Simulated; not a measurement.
# Se3Ni3, PBE with spin-orbit coupling: a self-consistent calculation at fixed positions

Program: an electronic-structure code (development build), plane waves with its own PAW datasets. The cell is a known structure type with other elements put in, then strained and with its atoms displaced. It was generated, and needn't be a real material.

## Input

Lengths are in Å, energies in eV and positions fractional. Keys for the starting density, mixing and convergence are left out.

```yaml
crystal:
  lattice:
    - [6.037428, 0.011875, -0.006701]
    - [-2.69458, 5.366824, -0.015925]
    - [-2.717313, -4.377632, 3.164265]
  atoms:
    - { symbol: Se, position: [0.743857, 0.747338, 0.40432] }
    - { symbol: Se, position: [0.376105, 0.72822, 0.727385] }
    - { symbol: Se, position: [0.732388, 0.384639, 0.758585] }
    - { symbol: Ni, position: [0.042465, 0.020792, 0.284078], spin: 2, spin_axis: [-0.4494, -0.724, 0.52332] }
    - { symbol: Ni, position: [0.281965, 0.02676, 0.025362], spin: 2, spin_axis: [-0.4494, -0.724, 0.52332] }
    - { symbol: Ni, position: [0.998927, 0.264188, 0.017948], spin: 2, spin_axis: [-0.4494, -0.724, 0.52332] }
kpoints:
  mp_grid: { grid: [6, 6, 6], shift: [0.5, 0.5, 0.5] }
magnetization:
  noncollinear: true
  spin_orbit: true
scf:
  occupations: { method: fermi_dirac }
hamiltonian:
  pseudopotentials: { kind: paw_fr }
  xc: pbe
basis:
  ecutwfc: 420
```

## Result

- Free energy: -33929.2840 eV per cell, -5654.8807 eV per atom (its zero depends on the PAW datasets)
- Energy extrapolated to zero smearing: -33929.2205 eV per cell
- Valence electrons: 102
- k-points at the start of the run: 216
- Spin: spinor wavefunctions, with every site's spin moment under 0.01 μB

Electrons near each atom are the smooth valence density's integral over a sphere (radii in Å: Se 1.40, Ni 1.38). The spheres may overlap, only waves up to 11 Å⁻¹ are summed, and the values aren't ionic charges.

| Atom | Electrons |
|---|---|
| Se 1 | 15.02 |
| Se 2 | 15.05 |
| Se 3 | 15.10 |
| Ni 4 | 17.70 |
| Ni 5 | 17.59 |
| Ni 6 | 17.75 |

Long-wave Fourier components of the smooth valence density, as its integral over the cell times exp(-iG·r), in electrons:

| h k l | d, Å | Re | Im |
|---|---|---|---|
| 1 0 -1 | 5.147 | 14.3 | 3.60 |
| 0 1 -1 | 5.125 | 11.7 | -1.95 |
| 1 -1 0 | 5.122 | 11.5 | -2.18 |
| 0 0 1 | 3.146 | 14.4 | -1.42 |
| 1 0 0 | 3.141 | 14.9 | -2.75 |
| 0 1 0 | 3.132 | 16.2 | -3.13 |
| 1 1 -2 | 2.968 | -31.7 | -2.49 |
| 2 -1 -1 | 2.966 | -27.1 | -1.72 |
| 1 -2 1 | 2.953 | -31.1 | 0.28 |
| 1 -1 1 | 2.683 | -14.0 | -31.0 |
| 1 -1 -1 | 2.678 | -10.1 | 28.2 |
| 1 1 -1 | 2.673 | -4.81 | -32.7 |
| 2 0 -2 | 2.574 | -10.6 | 7.99 |
| 0 2 -2 | 2.562 | -6.53 | -3.80 |

This state isn't known to be the ground state.
